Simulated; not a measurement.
# O2ZrTi4, BLYP: a self-consistent calculation at fixed positions

Program: an electronic-structure code (development build), plane waves with its own PAW datasets. The cell is a crystal's, with a point defect. It was generated, and needn't be a real material.

## Input

Lengths are in Å, energies in eV and positions fractional. Keys for the starting density, mixing and convergence are left out.

```yaml
crystal:
  lattice:
    - [2.440674, 4.168778, 0.014812]
    - [2.464466, -4.182906, 0.046378]
    - [-0.07724, 0.023661, -6.331125]
  atoms:
    - { symbol: O, position: [0.740298, 0.24368, 0.00265] }
    - { symbol: O, position: [0.266804, 0.757511, 0.991236] }
    - { symbol: Zr, position: [0.999385, 0.993515, 0.500894] }
    - { symbol: Ti, position: [0.337399, 0.660012, 0.740456] }
    - { symbol: Ti, position: [0.657108, 0.34515, 0.750311] }
    - { symbol: Ti, position: [0.671626, 0.326554, 0.258733] }
    - { symbol: Ti, position: [0.33585, 0.66151, 0.247984] }
kpoints:
  mp_grid: { grid: [4, 4, 3], shift: [0.0, 0.0, 0.0] }
magnetization:
  spin_polarized: false
scf:
  occupations: { method: fermi_dirac }
  lower_state_search: "off"
hamiltonian:
  pseudopotentials: { kind: paw }
  xc: blyp
total_charge: -1
basis:
  ecutwfc: 420
```

## Result

- Free energy: -15348.7722 eV per cell, -2192.6817 eV per atom (its zero depends on the PAW datasets)
- Energy extrapolated to zero smearing: -15348.6519 eV per cell
- Valence electrons: 73
- k-points at the start of the run: 26
- Spin: not polarised

Electrons near each atom are the smooth valence density's integral over a sphere (radii in Å: O 0.95, Zr 1.40, Ti 1.40). The spheres may overlap, only waves up to 11 Å⁻¹ are summed, and the values aren't ionic charges.

| Atom | Electrons |
|---|---|
| O 1 | 5.86 |
| O 2 | 5.87 |
| Zr 3 | 10.05 |
| Ti 4 | 11.61 |
| Ti 5 | 11.44 |
| Ti 6 | 11.59 |
| Ti 7 | 11.45 |

Long-wave Fourier components of the smooth valence density, as its integral over the cell times exp(-iG·r), in electrons:

| h k l | d, Å | Re | Im |
|---|---|---|---|
| 0 0 1 | 6.330 | 0.09 | 0.27 |
| 0 1 0 | 4.239 | -10.4 | 0.16 |
| 1 0 0 | 4.218 | -11.4 | 0.10 |
| 1 -1 0 | 4.176 | -18.8 | 0.20 |
| 0 1 -1 | 3.564 | -5.39 | 0.62 |
| 1 0 -1 | 3.539 | -8.06 | 0.66 |
| 1 -1 1 | 3.498 | -15.4 | 1.97 |
| 1 0 1 | 3.482 | -6.58 | -0.76 |
| 0 1 1 | 3.482 | -6.80 | -1.09 |
| 1 -1 -1 | 3.474 | -16.8 | -1.07 |
| 0 0 2 | 3.165 | -15.0 | 0.05 |
| 0 1 -2 | 2.567 | 17.8 | 0.18 |
| 1 0 -2 | 2.553 | 18.2 | -0.03 |
| 1 -1 2 | 2.531 | 9.74 | -0.60 |

This state isn't known to be the ground state.
